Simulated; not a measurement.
# Ru3B2Li, a composed functional: a self-consistent calculation at fixed positions

Program: an electronic-structure code (development build), plane waves with its own PAW datasets. The cell is a known structure type with other elements put in, then strained and with its atoms displaced. It was generated, and needn't be a real material.

## Input

Lengths are in Å, energies in eV and positions fractional. Keys for the starting density, mixing and convergence are left out.

```yaml
crystal:
  lattice:
    - [2.642013, 4.503552, -0.057346]
    - [-2.563658, 4.458314, 0.028348]
    - [-0.046374, -0.00906, 2.89338]
  atoms:
    - { symbol: Ru, position: [0.48906, 0.514189, 0.50659] }
    - { symbol: Ru, position: [0.49245, 0.006382, 0.494039] }
    - { symbol: Ru, position: [0.998981, 0.502175, 0.495036] }
    - { symbol: B, position: [0.341845, 0.334565, 0.971727] }
    - { symbol: B, position: [0.6717, 0.672518, 0.988137] }
    - { symbol: Li, position: [0.005445, 0.99435, 0.001526] }
kpoints:
  mp_grid: { grid: [4, 4, 6], shift: [0.0, 0.5, 0.0] }
magnetization:
  spin_polarized: false
scf:
  occupations: { method: fermi_dirac }
  lower_state_search: "off"
hamiltonian:
  pseudopotentials: { kind: paw }
  xc: { exchange: slater, correlation: lyp }
basis:
  ecutwfc: 420
```

## Result

- Free energy: -17609.8326 eV per cell, -2934.9721 eV per atom (its zero depends on the PAW datasets)
- Energy extrapolated to zero smearing: -17609.7361 eV per cell
- Valence electrons: 57
- k-points at the start of the run: 48
- Spin: not polarised

Electrons near each atom are the smooth valence density's integral over a sphere (radii in Å: Ru 1.40, B 1.15, Li 1.40). The spheres may overlap, only waves up to 11 Å⁻¹ are summed, and the values aren't ionic charges.

| Atom | Electrons |
|---|---|
| Ru 1 | 15.85 |
| Ru 2 | 15.88 |
| Ru 3 | 15.79 |
| B 4 | 3.65 |
| B 5 | 3.60 |
| Li 6 | 2.81 |

Long-wave Fourier components of the smooth valence density, as its integral over the cell times exp(-iG·r), in electrons:

| h k l | d, Å | Re | Im |
|---|---|---|---|
| 1 0 0 | 4.534 | -12.4 | -1.37 |
| 1 1 0 | 4.480 | -12.3 | -0.11 |
| 0 1 0 | 4.466 | -12.2 | 0.91 |
| 0 0 1 | 2.892 | -23.4 | 0.10 |
| 2 1 0 | 2.610 | -4.55 | -0.24 |
| 1 -1 0 | 2.602 | -4.56 | 0.22 |
| 1 2 0 | 2.571 | -4.40 | 0.86 |
| 1 0 -1 | 2.474 | 8.36 | 1.30 |
| 0 1 1 | 2.456 | 8.50 | -0.92 |
| 1 1 -1 | 2.437 | 8.49 | -0.49 |
| 1 1 1 | 2.423 | 8.25 | 0.91 |
| 1 0 1 | 2.405 | 8.33 | 0.40 |
| 0 1 -1 | 2.401 | 8.20 | 0.12 |
| 2 0 0 | 2.267 | 21.6 | 1.66 |

This state isn't known to be the ground state.
